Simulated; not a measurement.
# Ni12Hf6, PBE: a self-consistent calculation at fixed positions

Program: an electronic-structure code (development build), plane waves with its own PAW datasets. The cell is a slab in vacuum. It was generated, and needn't be a real material.

## Input

Lengths are in Å, energies in eV and positions fractional. Keys for the starting density, mixing and convergence are left out.

```yaml
crystal:
  lattice:
    - [4.803512, 0.0, 0.0]
    - [2.581038, -4.365187, 0.0]
    - [0.0, 0.0, 24.393357]
  atoms:
    - { symbol: Ni, position: [0.704155, 0.657883, 0.031872] }
    - { symbol: Ni, position: [0.051319, 0.037974, 0.199004] }
    - { symbol: Ni, position: [0.52115, 0.301989, 0.366922] }
    - { symbol: Ni, position: [0.242177, 0.673689, 0.035691] }
    - { symbol: Ni, position: [0.616362, 0.970627, 0.202812] }
    - { symbol: Ni, position: [0.0108, 0.298511, 0.3639] }
    - { symbol: Ni, position: [0.723427, 0.168868, 0.027281] }
    - { symbol: Ni, position: [0.127257, 0.494373, 0.201638] }
    - { symbol: Ni, position: [0.470162, 0.808467, 0.371207] }
    - { symbol: Ni, position: [0.882382, 0.863749, 0.125876] }
    - { symbol: Ni, position: [0.318829, 0.153405, 0.286252] }
    - { symbol: Ni, position: [0.701129, 0.47622, 0.44725] }
    - { symbol: Hf, position: [0.245254, 0.181849, 0.092268] }
    - { symbol: Hf, position: [0.655663, 0.473392, 0.264401] }
    - { symbol: Hf, position: [0.051735, 0.81014, 0.430925] }
    - { symbol: Hf, position: [0.597515, 0.497914, 0.136318] }
    - { symbol: Hf, position: [0.00374, 0.778776, 0.3073] }
    - { symbol: Hf, position: [0.412338, 0.145784, 0.473741] }
kpoints:
  mp_grid: { grid: [4, 4, 1], shift: [0.5, 0.5, 0.0] }
magnetization:
  spin_polarized: false
scf:
  occupations: { method: fermi_dirac }
  lower_state_search: "off"
hamiltonian:
  pseudopotentials: { kind: paw }
  xc: pbe
basis:
  ecutwfc: 420
```

## Result

- Free energy: -164405.3297 eV per cell, -9133.6294 eV per atom (its zero depends on the PAW datasets)
- Energy extrapolated to zero smearing: -164405.0380 eV per cell
- Valence electrons: 372
- k-points at the start of the run: 8
- Spin: not polarised

Electrons near each atom are the smooth valence density's integral over a sphere (radii in Å: Ni 1.38, Hf 1.40). The spheres may overlap, only waves up to 11 Å⁻¹ are summed, and the values aren't ionic charges.

| Atom | Electrons |
|---|---|
| Ni 1 | 17.63 |
| Ni 2 | 17.95 |
| Ni 3 | 17.97 |
| Ni 4 | 17.70 |
| Ni 5 | 18.05 |
| Ni 6 | 18.02 |
| Ni 7 | 17.49 |
| Ni 8 | 17.90 |
| Ni 9 | 17.99 |
| Ni 10 | 17.95 |
| Ni 11 | 17.95 |
| Ni 12 | 17.71 |
| Hf 13 | 23.90 |
| Hf 14 | 24.01 |
| Hf 15 | 24.02 |
| Hf 16 | 23.98 |
| Hf 17 | 23.99 |
| Hf 18 | 23.83 |

Long-wave Fourier components of the smooth valence density, as its integral over the cell times exp(-iG·r), in electrons:

| h k l | d, Å | Re | Im |
|---|---|---|---|
| 0 0 1 | 24.393 | 2.63 | -236 |
| 0 0 2 | 12.197 | 1.15 | 3.27 |
| 0 0 3 | 8.131 | 7.64 | -78.9 |
| 0 0 4 | 6.098 | 1.39 | 0.86 |
| 0 0 5 | 4.879 | 11.1 | -46.2 |
| 0 1 0 | 4.365 | -2.51 | -5.82 |
| 0 1 1 | 4.297 | -10.2 | 13.7 |
| 0 1 -1 | 4.297 | -2.41 | 8.01 |
| 1 1 0 | 4.281 | 5.11 | 6.89 |
| 1 1 1 | 4.216 | 10.8 | -0.28 |
| 1 1 -1 | 4.216 | 7.87 | 2.62 |
| 1 0 0 | 4.135 | -12.1 | 8.79 |
| 0 1 2 | 4.110 | 1.42 | -0.55 |
| 0 1 -2 | 4.110 | 2.49 | 5.66 |

This state isn't known to be the ground state.
